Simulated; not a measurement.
# Pt4Bi8, PBE: a self-consistent calculation at fixed positions

Program: an electronic-structure code (development build), plane waves with its own PAW datasets. The cell matches entry 9012882 of the Crystallography Open Database, at 0.997 times its volume per atom.

## Input

Lengths are in Å, energies in eV and positions fractional. Keys for the starting density, mixing and convergence are left out.

```yaml
crystal:
  lattice:
    - [6.676757, 0.0, 0.0]
    - [0.0, 6.676757, 0.0]
    - [0.0, 0.0, 6.676757]
  atoms:
    - { symbol: Pt, position: [0.0, 0.0, 0.0] }
    - { symbol: Pt, position: [0.5, 0.0, 0.5] }
    - { symbol: Pt, position: [0.5, 0.5, 0.0] }
    - { symbol: Pt, position: [0.0, 0.5, 0.5] }
    - { symbol: Bi, position: [0.38, 0.38, 0.38] }
    - { symbol: Bi, position: [0.12, 0.62, 0.88] }
    - { symbol: Bi, position: [0.88, 0.12, 0.62] }
    - { symbol: Bi, position: [0.62, 0.88, 0.12] }
    - { symbol: Bi, position: [0.62, 0.62, 0.62] }
    - { symbol: Bi, position: [0.88, 0.38, 0.12] }
    - { symbol: Bi, position: [0.12, 0.88, 0.38] }
    - { symbol: Bi, position: [0.38, 0.12, 0.88] }
kpoints:
  mp_grid: { grid: [3, 3, 3], shift: [0.5, 0.5, 0.5] }
magnetization:
  spin_polarized: false
scf:
  occupations: { method: fermi_dirac }
  lower_state_search: "off"
hamiltonian:
  pseudopotentials: { kind: paw }
  xc: pbe
basis:
  ecutwfc: 420
```

## Result

- Free energy: -149266.3611 eV per cell, -12438.8634 eV per atom (its zero depends on the PAW datasets)
- Energy extrapolated to zero smearing: -149266.3050 eV per cell
- Valence electrons: 192
- k-points at the start of the run: 4
- Spin: not polarised

Electrons near each atom are the smooth valence density's integral over a sphere (radii in Å: Pt 1.40, Bi 1.40). The spheres may overlap, only waves up to 11 Å⁻¹ are summed, and the values aren't ionic charges.

| Atom | Electrons |
|---|---|
| Pt 1 | 17.06 |
| Pt 2 | 17.06 |
| Pt 3 | 17.06 |
| Pt 4 | 17.06 |
| Bi 5 | 12.95 |
| Bi 6 | 12.95 |
| Bi 7 | 12.95 |
| Bi 8 | 12.95 |
| Bi 9 | 12.95 |
| Bi 10 | 12.95 |
| Bi 11 | 12.95 |
| Bi 12 | 12.95 |

Long-wave Fourier components of the smooth valence density, as its integral over the cell times exp(-iG·r), in electrons:

| h k l | d, Å | Re | Im |
|---|---|---|---|
| 1 1 1 | 3.855 | 22.0 | 0.00 |
| 1 1 -1 | 3.855 | 22.0 | 0.00 |
| 1 -1 1 | 3.855 | 22.0 | 0.00 |
| 1 -1 -1 | 3.855 | 22.0 | 0.00 |
| 0 0 2 | 3.338 | 52.1 | 0.00 |
| 0 2 0 | 3.338 | 52.1 | 0.00 |
| 2 0 0 | 3.338 | 52.1 | 0.00 |
| 0 2 1 | 2.986 | 42.8 | 0.00 |
| 0 2 -1 | 2.986 | -42.8 | 0.00 |
| 1 0 2 | 2.986 | 42.8 | 0.00 |
| 1 0 -2 | 2.986 | -42.8 | 0.00 |
| 2 1 0 | 2.986 | 42.8 | 0.00 |
| 2 -1 0 | 2.986 | -42.8 | 0.00 |
| 1 1 2 | 2.726 | -28.1 | 0.00 |

This state isn't known to be the ground state.
